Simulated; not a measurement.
# O6Co2Ba2, a composed functional +U: a self-consistent calculation at fixed positions

Program: an electronic-structure code (development build), plane waves with its own PAW datasets. The cell is a slab in vacuum. It was generated, and needn't be a real material.

## Input

Lengths are in Å, energies in eV and positions fractional. Keys for the starting density, mixing and convergence are left out.

```yaml
crystal:
  lattice:
    - [5.320346, 0.0, 0.0]
    - [2.812189, 4.829958, 0.0]
    - [0.0, 0.0, 20.65615907]
  atoms:
    - { symbol: O, position: [0.294025, 0.845364, 0.41630813] }
    - { symbol: O, position: [0.836356, 0.866222, 0.41353062] }
    - { symbol: O, position: [0.856311, 0.285083, 0.41149954] }
    - { symbol: Co, position: [0.059347, 0.969993, 0.58850046], spin: 3.0 }
    - { symbol: Co, position: [0.020381, 0.974136, 0.47044793], spin: 3.0 }
    - { symbol: Ba, position: [0.358114, 0.317799, 0.41655874] }
    - { symbol: Ba, position: [0.715792, 0.621431, 0.53089996] }
    - { symbol: O, position: [0.77227, 0.117283, 0.53521042] }
    - { symbol: O, position: [0.18765, 0.142226, 0.53280072] }
    - { symbol: O, position: [0.201737, 0.665456, 0.53166104] }
kpoints:
  mp_grid: { grid: [4, 4, 1], shift: [0.5, 0.0, 0.0] }
magnetization:
  spin_polarized: true
scf:
  occupations: { method: fermi_dirac }
  lower_state_search: full
hamiltonian:
  pseudopotentials: { kind: paw }
  xc: { exchange: { slater: 0.77, pbe: 0.23 }, correlation: pbe }
  hubbard:
    projectors: all-electron-ortho-atomic
    sites: [{ species: Co, l: d, u_eff: 3.98 }]
efield:
  axis: 3
  dipole_correction: true
basis:
  ecutwfc: 420
```

## Result

- Free energy: -24950.9548 eV per cell, -2495.0955 eV per atom (its zero depends on the PAW datasets)
- Energy extrapolated to zero smearing: -24950.8916 eV per cell
- Valence electrons: 90
- k-points at the start of the run: 8
- Spin: collinear
- Total spin moment of the cell: about 0.0 μB

Electrons near each atom are the smooth valence density's integral over a sphere (radii in Å: O 0.95, Co 1.39, Ba 1.40). The spheres may overlap, only waves up to 11 Å⁻¹ are summed, and the values aren't ionic charges. The spin moments are the program's own, from other spheres that don't overlap.

| Atom | Electrons | Spin moment, μB |
|---|---|---|
| O 1 | 5.52 | -0.50 |
| O 2 | 5.47 | -0.32 |
| O 3 | 5.43 | -0.28 |
| Co 4 | 17.54 | 1.93 |
| Co 5 | 18.77 | -1.08 |
| Ba 6 | 7.38 | -0.01 |
| Ba 7 | 7.39 | 0.00 |
| O 8 | 5.72 | -0.05 |
| O 9 | 5.58 | 0.07 |
| O 10 | 5.59 | 0.05 |

Long-wave Fourier components of the smooth valence density, as its integral over the cell times exp(-iG·r), in electrons:

| h k l | d, Å | Re | Im |
|---|---|---|---|
| 0 0 1 | 20.656 | -81.8 | -2.82 |
| 0 0 2 | 10.328 | 60.0 | 4.14 |
| 0 0 3 | 6.885 | -31.6 | -3.23 |
| 0 0 4 | 5.164 | 5.24 | 0.49 |
| 0 1 0 | 4.830 | 32.0 | 3.76 |
| 1 1 0 | 4.722 | 33.5 | -2.37 |
| 0 1 1 | 4.703 | -31.3 | -0.06 |
| 0 1 -1 | 4.703 | -26.7 | -7.25 |
| 1 1 1 | 4.603 | -27.6 | 6.17 |
| 1 1 -1 | 4.603 | -33.3 | -1.78 |
| 1 0 0 | 4.598 | 31.9 | -7.07 |
| 1 0 1 | 4.488 | -27.1 | 10.7 |
| 1 0 -1 | 4.488 | -31.3 | 1.82 |
| 0 1 2 | 4.375 | 24.5 | -2.03 |

This state isn't known to be the ground state.
